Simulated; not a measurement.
# B4I4Eu2, r2SCAN: a self-consistent calculation at fixed positions

Program: an electronic-structure code (development build), plane waves with its own PAW datasets. The cell is a known structure type with other elements put in, at an estimated volume. It was generated, and needn't be a real material.

## Input

Lengths are in Å, energies in eV and positions fractional. Keys for the starting density, mixing and convergence are left out.

```yaml
crystal:
  lattice:
    - [0.0, 5.814937, 3.655103]
    - [0.0, -5.814937, 3.655103]
    - [6.753478, 0.0, -3.655103]
  atoms:
    - { symbol: B, position: [0.694, 0.806, 0.25] }
    - { symbol: B, position: [0.056, 0.444, 0.25] }
    - { symbol: B, position: [0.306, 0.194, 0.75] }
    - { symbol: B, position: [0.944, 0.556, 0.75] }
    - { symbol: I, position: [0.74713, 0.49713, 0.99426] }
    - { symbol: I, position: [0.00287, 0.75287, 0.50574] }
    - { symbol: I, position: [0.25287, 0.50287, 0.00574] }
    - { symbol: I, position: [0.99713, 0.24713, 0.49426] }
    - { symbol: Eu, position: [0.375, 0.125, 0.25] }
    - { symbol: Eu, position: [0.625, 0.875, 0.75] }
kpoints:
  mp_grid: { grid: [3, 3, 3], shift: [0.5, 0.5, 0.5] }
magnetization:
  spin_polarized: false
scf:
  occupations: { method: fermi_dirac, width: 0.027 }
  lower_state_search: standard
hamiltonian:
  pseudopotentials: { kind: paw }
  xc: r2scan
total_charge: 2
basis:
  ecutwfc: 500
```

## Result

- Free energy: -48284.7576 eV per cell, -4828.4758 eV per atom (its zero depends on the PAW datasets)
- Energy extrapolated to zero smearing: -48284.7217 eV per cell
- Valence electrons: 112
- k-points at the start of the run: 14 (the crystal's symmetry wasn't imposed)
- Spin: not polarised

Electrons near each atom are the smooth valence density's integral over a sphere (radii in Å: B 1.15, I 1.40, Eu 1.40). The spheres may overlap, only waves up to 11 Å⁻¹ are summed, and the values aren't ionic charges.

| Atom | Electrons |
|---|---|
| B 1 | 2.13 |
| B 2 | 2.13 |
| B 3 | 2.13 |
| B 4 | 2.13 |
| I 5 | 14.99 |
| I 6 | 14.99 |
| I 7 | 14.99 |
| I 8 | 14.99 |
| Eu 9 | 14.51 |
| Eu 10 | 14.51 |

Long-wave Fourier components of the smooth valence density, as its integral over the cell times exp(-iG·r), in electrons:

| h k l | d, Å | Re | Im |
|---|---|---|---|
| 0 1 0 | 5.627 | -11.5 | 0.00 |
| 0 1 -1 | 5.627 | -11.5 | 0.00 |
| 1 0 0 | 5.627 | 11.5 | 0.00 |
| 1 0 -1 | 5.627 | -11.5 | 0.00 |
| 1 -1 1 | 4.407 | -17.6 | 0.00 |
| 1 -1 -1 | 4.407 | 17.6 | 0.00 |
| 0 1 1 | 3.641 | -38.2 | 0.00 |
| 0 1 -2 | 3.641 | -38.2 | 0.00 |
| 1 0 1 | 3.641 | -38.2 | 0.00 |
| 1 0 -2 | 3.641 | 38.2 | 0.00 |
| 0 0 2 | 3.377 | 17.0 | 0.00 |
| 1 -2 0 | 3.320 | -2.61 | 0.00 |
| 1 -2 1 | 3.320 | 2.61 | 0.00 |
| 2 -1 0 | 3.320 | 2.61 | 0.00 |

This state isn't known to be the ground state.
